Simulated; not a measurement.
# Cd2Tb2F12, a composed functional: a self-consistent calculation at fixed positions

Program: an electronic-structure code (development build), plane waves with its own PAW datasets. The cell is strained, with displaced atoms. It was generated, and needn't be a real material.

## Input

Lengths are in Å, energies in eV and positions fractional. Keys for the starting density, mixing and convergence are left out.

```yaml
crystal:
  lattice:
    - [5.268442, -0.006393, 0.02369]
    - [-0.006393, 5.144597, 0.004632]
    - [0.035137, 0.006871, 7.887934]
  atoms:
    - { symbol: Cd, position: [0.996145, 0.99072, 0.506921] }
    - { symbol: Cd, position: [0.012457, 0.010328, 0.006956] }
    - { symbol: Tb, position: [0.508518, 0.503111, 0.747254] }
    - { symbol: Tb, position: [0.505571, 0.49954, 0.253256] }
    - { symbol: F, position: [0.194273, 0.263054, 0.320435] }
    - { symbol: F, position: [0.729079, 0.204599, 0.816454] }
    - { symbol: F, position: [0.798747, 0.741208, 0.314472] }
    - { symbol: F, position: [0.249864, 0.795859, 0.819282] }
    - { symbol: F, position: [0.791634, 0.734332, 0.67167] }
    - { symbol: F, position: [0.259213, 0.792518, 0.173368] }
    - { symbol: F, position: [0.196053, 0.261219, 0.674005] }
    - { symbol: F, position: [0.730658, 0.199544, 0.178677] }
    - { symbol: F, position: [0.349707, 0.697336, 0.49785] }
    - { symbol: F, position: [0.302725, 0.359353, 0.995239] }
    - { symbol: F, position: [0.636598, 0.307415, 0.494243] }
    - { symbol: F, position: [0.685615, 0.643483, 0.003289] }
kpoints:
  mp_grid: { grid: [4, 4, 3], shift: [0.5, 0.5, 0.5] }
magnetization:
  spin_polarized: false
scf:
  occupations: { method: fermi_dirac }
  lower_state_search: standard
hamiltonian:
  pseudopotentials: { kind: paw }
  xc: { exchange: r2scan, correlation: pbesol }
basis:
  ecutwfc: 500
```

## Result

- Free energy: -46228.1179 eV per cell, -2889.2574 eV per atom (its zero depends on the PAW datasets)
- Energy extrapolated to zero smearing: -46227.9045 eV per cell
- Valence electrons: 162
- k-points at the start of the run: 24
- Spin: not polarised

Electrons near each atom are the smooth valence density's integral over a sphere (radii in Å: Cd 1.40, Tb 1.40, F 0.96). The spheres may overlap, only waves up to 11 Å⁻¹ are summed, and the values aren't ionic charges.

| Atom | Electrons |
|---|---|
| Cd 1 | 18.45 |
| Cd 2 | 18.41 |
| Tb 3 | 17.01 |
| Tb 4 | 17.00 |
| F 5 | 6.73 |
| F 6 | 6.76 |
| F 7 | 6.75 |
| F 8 | 6.74 |
| F 9 | 6.79 |
| F 10 | 6.75 |
| F 11 | 6.73 |
| F 12 | 6.76 |
| F 13 | 6.73 |
| F 14 | 6.72 |
| F 15 | 6.74 |
| F 16 | 6.73 |

Long-wave Fourier components of the smooth valence density, as the integral over the cell of the density times exp(-iG·r), in electrons:

| h k l | d, Å | Re | Im |
|---|---|---|---|
| 0 0 1 | 7.888 | -0.84 | -0.42 |
| 1 0 0 | 5.268 | -3.51 | 0.00 |
| 0 1 0 | 5.145 | -3.91 | 0.35 |
| 1 0 1 | 4.399 | -0.22 | -1.73 |
| 1 0 -1 | 4.363 | -0.73 | -1.84 |
| 0 1 1 | 4.313 | 0.76 | -1.59 |
| 0 1 -1 | 4.306 | 0.91 | -1.41 |
| 0 0 2 | 3.944 | -2.19 | -3.41 |
| 1 -1 0 | 3.685 | 59.8 | -1.70 |
| 1 1 0 | 3.676 | 60.1 | -1.48 |
| 1 -1 1 | 3.345 | -2.04 | 0.26 |
| 1 1 1 | 3.342 | 2.38 | -2.67 |
| 1 -1 -1 | 3.333 | -2.90 | 0.59 |
| 1 1 -1 | 3.322 | 1.29 | -2.99 |

This state isn't known to be the ground state. Spin polarisation was switched off, and a magnetic state may lie much lower.
